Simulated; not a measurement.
# Ir2Cs4F12, r2SCAN: a self-consistent calculation at fixed positions

Program: an electronic-structure code (development build), plane waves with its own PAW datasets. The cell is strained, with displaced atoms. It was generated, and needn't be a real material.

## Input

Lengths are in Å, energies in eV and positions fractional. Keys for the starting density, mixing and convergence are left out.

```yaml
crystal:
  lattice:
    - [6.172548, -0.175213, 0.08449]
    - [-3.238013, 5.59037, -0.119376]
    - [0.135583, -0.14292, 9.821567]
  atoms:
    - { symbol: Ir, position: [0.994261, 0.02094, 0.263154] }
    - { symbol: Ir, position: [0.999267, 0.982581, 0.738554] }
    - { symbol: Cs, position: [0.65386, 0.306821, 0.106683] }
    - { symbol: Cs, position: [0.651152, 0.341978, 0.588837] }
    - { symbol: Cs, position: [0.350753, 0.683211, 0.400021] }
    - { symbol: Cs, position: [0.33315, 0.656469, 0.909249] }
    - { symbol: F, position: [0.140134, 0.294853, 0.149561] }
    - { symbol: F, position: [0.153804, 0.310169, 0.645242] }
    - { symbol: F, position: [0.720685, 0.860936, 0.146405] }
    - { symbol: F, position: [0.721444, 0.85984, 0.642952] }
    - { symbol: F, position: [0.147903, 0.844403, 0.143711] }
    - { symbol: F, position: [0.148821, 0.85031, 0.650214] }
    - { symbol: F, position: [0.297616, 0.133917, 0.35958] }
    - { symbol: F, position: [0.261937, 0.103158, 0.864262] }
    - { symbol: F, position: [0.87129, 0.712997, 0.355968] }
    - { symbol: F, position: [0.832205, 0.681056, 0.853951] }
    - { symbol: F, position: [0.851898, 0.165543, 0.366828] }
    - { symbol: F, position: [0.860883, 0.168951, 0.86411] }
kpoints:
  mp_grid: { grid: [4, 4, 2], shift: [0.0, 0.5, 0.5] }
magnetization:
  spin_polarized: false
scf:
  occupations: { method: fermi_dirac }
  lower_state_search: "off"
hamiltonian:
  pseudopotentials: { kind: paw }
  xc: r2scan
basis:
  ecutwfc: 500
```

## Result

- Free energy: -56364.4145 eV per cell, -3131.3564 eV per atom (its zero depends on the PAW datasets)
- Energy extrapolated to zero smearing: -56364.1929 eV per cell
- Valence electrons: 154
- k-points at the start of the run: 16
- Spin: not polarised

Electrons near each atom are the smooth valence density's integral over a sphere (radii in Å: Ir 1.40, Cs 1.40, F 0.96). The spheres may overlap, only waves up to 11 Å⁻¹ are summed, and the values aren't ionic charges.

| Atom | Electrons |
|---|---|
| Ir 1 | 16.81 |
| Ir 2 | 17.10 |
| Cs 3 | 6.69 |
| Cs 4 | 6.69 |
| Cs 5 | 6.69 |
| Cs 6 | 6.69 |
| F 7 | 6.77 |
| F 8 | 6.70 |
| F 9 | 6.79 |
| F 10 | 6.87 |
| F 11 | 6.69 |
| F 12 | 6.87 |
| F 13 | 6.78 |
| F 14 | 6.78 |
| F 15 | 6.74 |
| F 16 | 6.70 |
| F 17 | 6.80 |
| F 18 | 6.69 |

Long-wave Fourier components of the smooth valence density, as the integral over the cell of the density times exp(-iG·r), in electrons:

| h k l | d, Å | Re | Im |
|---|---|---|---|
| 0 0 1 | 9.816 | -2.60 | -1.14 |
| 1 -1 0 | 5.508 | 37.1 | -0.39 |
| 0 1 0 | 5.495 | 39.7 | -0.02 |
| 1 0 0 | 5.253 | 40.8 | 0.18 |
| 0 0 2 | 4.908 | -35.5 | 1.06 |
| 1 -1 1 | 4.881 | 0.86 | 2.49 |
| 0 1 -1 | 4.852 | 2.43 | 1.65 |
| 0 1 1 | 4.739 | -5.37 | -1.40 |
| 1 -1 -1 | 4.729 | -5.98 | -0.98 |
| 1 0 1 | 4.650 | -0.25 | 0.12 |
| 1 0 -1 | 4.614 | -1.41 | -1.40 |
| 1 -1 2 | 3.734 | -28.5 | -1.21 |
| 0 1 -2 | 3.711 | -30.3 | -2.02 |
| 0 1 2 | 3.611 | -26.9 | -1.00 |

This state isn't known to be the ground state.
